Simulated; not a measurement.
# IrCe2In8, r2SCAN: a self-consistent calculation at fixed positions

Program: an electronic-structure code (development build), plane waves with its own PAW datasets. The cell is a slab in vacuum. It was generated, and needn't be a real material.

## Input

Lengths are in Å, energies in eV and positions fractional. Keys for the starting density, mixing and convergence are left out.

```yaml
crystal:
  lattice:
    - [13.496396, 0.0, 0.0]
    - [0.009116, -4.817065, 0.0]
    - [0.0, 0.0, 21.02165772]
  atoms:
    - { symbol: Ir, position: [0.399141, 0.034305, 0.57868528] }
    - { symbol: Ce, position: [0.781391, 0.973713, 0.42042635] }
    - { symbol: Ce, position: [0.123702, 0.009366, 0.52735959] }
    - { symbol: In, position: [0.950581, 0.568587, 0.47994371] }
    - { symbol: In, position: [0.904271, 0.013286, 0.56458632] }
    - { symbol: In, position: [0.571188, 0.036778, 0.48559007] }
    - { symbol: In, position: [0.484125, 0.538188, 0.59565511] }
    - { symbol: In, position: [0.364461, 0.010353, 0.44581724] }
    - { symbol: In, position: [0.279336, 0.529754, 0.54981103] }
    - { symbol: In, position: [0.722822, 0.526872, 0.53614247] }
    - { symbol: In, position: [0.201552, 0.517915, 0.4043449] }
kpoints:
  mp_grid: { grid: [2, 4, 1], shift: [0.5, 0.5, 0.0] }
magnetization:
  spin_polarized: false
scf:
  occupations: { method: fermi_dirac }
  lower_state_search: standard
hamiltonian:
  pseudopotentials: { kind: paw }
  xc: r2scan
efield:
  axis: 3
  dipole_correction: true
basis:
  ecutwfc: 500
```

## Result

- Free energy: -70017.6008 eV per cell, -6365.2364 eV per atom (its zero depends on the PAW datasets)
- Energy extrapolated to zero smearing: -70017.2317 eV per cell
- Valence electrons: 145
- k-points at the start of the run: 4
- Spin: not polarised

Electrons near each atom are the smooth valence density's integral over a sphere (radii in Å: Ir 1.40, Ce 1.40, In 1.40). The spheres may overlap, only waves up to 11 Å⁻¹ are summed, and the values aren't ionic charges.

| Atom | Electrons |
|---|---|
| Ir 1 | 15.79 |
| Ce 2 | 9.26 |
| Ce 3 | 9.24 |
| In 4 | 11.44 |
| In 5 | 11.42 |
| In 6 | 11.37 |
| In 7 | 11.43 |
| In 8 | 11.35 |
| In 9 | 11.47 |
| In 10 | 11.31 |
| In 11 | 11.28 |

Long-wave Fourier components of the smooth valence density, as its integral over the cell times exp(-iG·r), in electrons:

| h k l | d, Å | Re | Im |
|---|---|---|---|
| 0 0 1 | 21.022 | -132 | 9.30 |
| 1 0 0 | 13.496 | -13.6 | -13.1 |
| 1 0 1 | 11.357 | 12.0 | 0.48 |
| 1 0 -1 | 11.357 | 10.0 | 20.3 |
| 0 0 2 | 10.511 | 97.3 | -16.6 |
| 1 0 2 | 8.293 | -6.53 | 11.8 |
| 1 0 -2 | 8.293 | -2.29 | -18.7 |
| 0 0 3 | 7.007 | -53.2 | 20.5 |
| 2 0 0 | 6.748 | -4.45 | 24.5 |
| 2 0 1 | 6.425 | -5.52 | -9.11 |
| 2 0 -1 | 6.425 | 13.1 | -33.7 |
| 1 0 3 | 6.219 | -0.36 | -18.8 |
| 1 0 -3 | 6.219 | -6.79 | 8.87 |
| 2 0 2 | 5.679 | 13.0 | -5.58 |

This state isn't known to be the ground state.
